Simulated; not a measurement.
# Pb4Yb8, PBE: a self-consistent calculation at fixed positions

Program: an electronic-structure code (development build), plane waves with its own PAW datasets. The cell is strained, with displaced atoms. It was generated, and needn't be a real material.

## Input

Lengths are in Å, energies in eV and positions fractional. Keys for the starting density, mixing and convergence are left out.

```yaml
crystal:
  lattice:
    - [7.557393, 0.021438, 0.017129]
    - [0.014979, 5.342353, -0.003437]
    - [0.021873, -0.006281, 9.740971]
  atoms:
    - { symbol: Pb, position: [0.243458, 0.261133, 0.081757] }
    - { symbol: Pb, position: [0.269511, 0.789716, 0.613533] }
    - { symbol: Pb, position: [0.762796, 0.225444, 0.395019] }
    - { symbol: Pb, position: [0.770672, 0.749445, 0.906029] }
    - { symbol: Yb, position: [0.846857, 0.26776, 0.081407] }
    - { symbol: Yb, position: [0.655209, 0.767528, 0.585501] }
    - { symbol: Yb, position: [0.329628, 0.269046, 0.427279] }
    - { symbol: Yb, position: [0.154789, 0.716875, 0.917585] }
    - { symbol: Yb, position: [0.934674, 0.209304, 0.691084] }
    - { symbol: Yb, position: [0.532622, 0.760736, 0.180395] }
    - { symbol: Yb, position: [0.440349, 0.240424, 0.817291] }
    - { symbol: Yb, position: [0.007876, 0.792472, 0.315781] }
kpoints:
  mp_grid: { grid: [3, 4, 2], shift: [0.0, 0.5, 0.5] }
magnetization:
  spin_polarized: false
scf:
  occupations: { method: fermi_dirac }
  lower_state_search: "off"
hamiltonian:
  pseudopotentials: { kind: paw }
  xc: pbe
basis:
  ecutwfc: 420
```

## Result

- Free energy: -157990.0774 eV per cell, -13165.8398 eV per atom (its zero depends on the PAW datasets)
- Energy extrapolated to zero smearing: -157989.7774 eV per cell
- Valence electrons: 248
- k-points at the start of the run: 12
- Spin: not polarised

Electrons near each atom are the smooth valence density's integral over a sphere (radii in Å: Pb 1.40, Yb 1.40). The spheres may overlap, only waves up to 11 Å⁻¹ are summed, and the values aren't ionic charges.

| Atom | Electrons |
|---|---|
| Pb 1 | 12.22 |
| Pb 2 | 12.20 |
| Pb 3 | 12.20 |
| Pb 4 | 12.21 |
| Yb 5 | 22.05 |
| Yb 6 | 22.05 |
| Yb 7 | 21.98 |
| Yb 8 | 22.09 |
| Yb 9 | 21.97 |
| Yb 10 | 21.95 |
| Yb 11 | 21.99 |
| Yb 12 | 21.98 |

Long-wave Fourier components of the smooth valence density, as its integral over the cell times exp(-iG·r), in electrons:

| h k l | d, Å | Re | Im |
|---|---|---|---|
| 0 0 1 | 9.741 | 3.31 | 3.68 |
| 1 0 0 | 7.557 | 3.86 | 2.89 |
| 1 0 1 | 5.984 | 14.7 | -6.48 |
| 1 0 -1 | 5.958 | 5.24 | -0.43 |
| 0 1 0 | 5.342 | 10.3 | -0.54 |
| 0 0 2 | 4.870 | 1.94 | -0.29 |
| 0 1 -1 | 4.687 | -21.4 | -2.04 |
| 0 1 1 | 4.681 | -3.02 | 2.07 |
| 1 1 0 | 4.374 | -0.95 | 4.21 |
| 1 -1 0 | 4.351 | 7.89 | 9.17 |
| 1 0 2 | 4.102 | 30.6 | 2.38 |
| 1 0 -2 | 4.085 | -32.4 | -13.9 |
| 1 1 1 | 3.993 | 5.79 | -0.47 |
| 1 1 -1 | 3.988 | 12.1 | -0.45 |

This state isn't known to be the ground state.
